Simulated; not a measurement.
# Lu2O4Rb2, a composed functional: a self-consistent calculation at fixed positions

Program: an electronic-structure code (development build), plane waves with its own PAW datasets. The cell is a known structure type with other elements put in, at an estimated volume. It was generated, and needn't be a real material.

## Input

Lengths are in Å, energies in eV and positions fractional. Keys for the starting density, mixing and convergence are left out.

```yaml
crystal:
  lattice:
    - [5.059142, 0.0, 0.0]
    - [2.529571, -6.360971, 0.0]
    - [0.0, 0.0, -5.7471]
  atoms:
    - { symbol: Lu, position: [0.0, 0.0, 0.75] }
    - { symbol: Lu, position: [0.0, 0.0, 0.25] }
    - { symbol: O, position: [0.104, 0.792, 0.0] }
    - { symbol: O, position: [0.896, 0.208, 0.5] }
    - { symbol: O, position: [0.896, 0.208, 0.0] }
    - { symbol: O, position: [0.104, 0.792, 0.5] }
    - { symbol: Rb, position: [0.308, 0.384, 0.75] }
    - { symbol: Rb, position: [0.692, 0.616, 0.25] }
kpoints:
  mp_grid: { grid: [4, 3, 3], shift: [0.0, 0.5, 0.5] }
magnetization:
  spin_polarized: false
scf:
  occupations: { method: fermi_dirac }
  lower_state_search: "off"
hamiltonian:
  pseudopotentials: { kind: paw }
  xc:
    exchange: { pbe: { weight: 1.0, kappa: 0.708, mu: 0.1733 } }
    correlation: lda
total_charge: 1
basis:
  ecutwfc: 420
```

## Result

- Free energy: -38357.7788 eV per cell, -4794.7223 eV per atom (its zero depends on the PAW datasets)
- Energy extrapolated to zero smearing: -38357.6758 eV per cell
- Valence electrons: 91
- k-points at the start of the run: 14
- Spin: not polarised

Electrons near each atom are the smooth valence density's integral over a sphere (radii in Å: Lu 1.40, O 0.95, Rb 1.40). The spheres may overlap, only waves up to 11 Å⁻¹ are summed, and the values aren't ionic charges.

| Atom | Electrons |
|---|---|
| Lu 1 | 23.98 |
| Lu 2 | 23.98 |
| O 3 | 5.77 |
| O 4 | 5.77 |
| O 5 | 5.77 |
| O 6 | 5.77 |
| Rb 7 | 7.43 |
| Rb 8 | 7.43 |

Long-wave Fourier components of the smooth valence density, as its integral over the cell times exp(-iG·r), in electrons:

| h k l | d, Å | Re | Im |
|---|---|---|---|
| 0 1 0 | 6.361 | 39.7 | 0.00 |
| 1 0 0 | 4.701 | 55.2 | 0.00 |
| 1 1 0 | 4.701 | 55.2 | 0.00 |
| 0 1 1 | 4.264 | 7.90 | 0.00 |
| 0 1 -1 | 4.264 | -7.90 | 0.00 |
| 1 0 1 | 3.639 | 9.67 | 0.00 |
| 1 0 -1 | 3.639 | -9.67 | 0.00 |
| 1 1 1 | 3.639 | -9.67 | 0.00 |
| 1 1 -1 | 3.639 | 9.67 | 0.00 |
| 1 2 0 | 3.250 | 37.1 | 0.00 |
| 1 -1 0 | 3.250 | 37.1 | 0.00 |
| 0 2 0 | 3.180 | 19.7 | 0.00 |
| 0 0 2 | 2.874 | -23.3 | 0.00 |
| 1 2 1 | 2.829 | 3.50 | 0.00 |

This state isn't known to be the ground state.
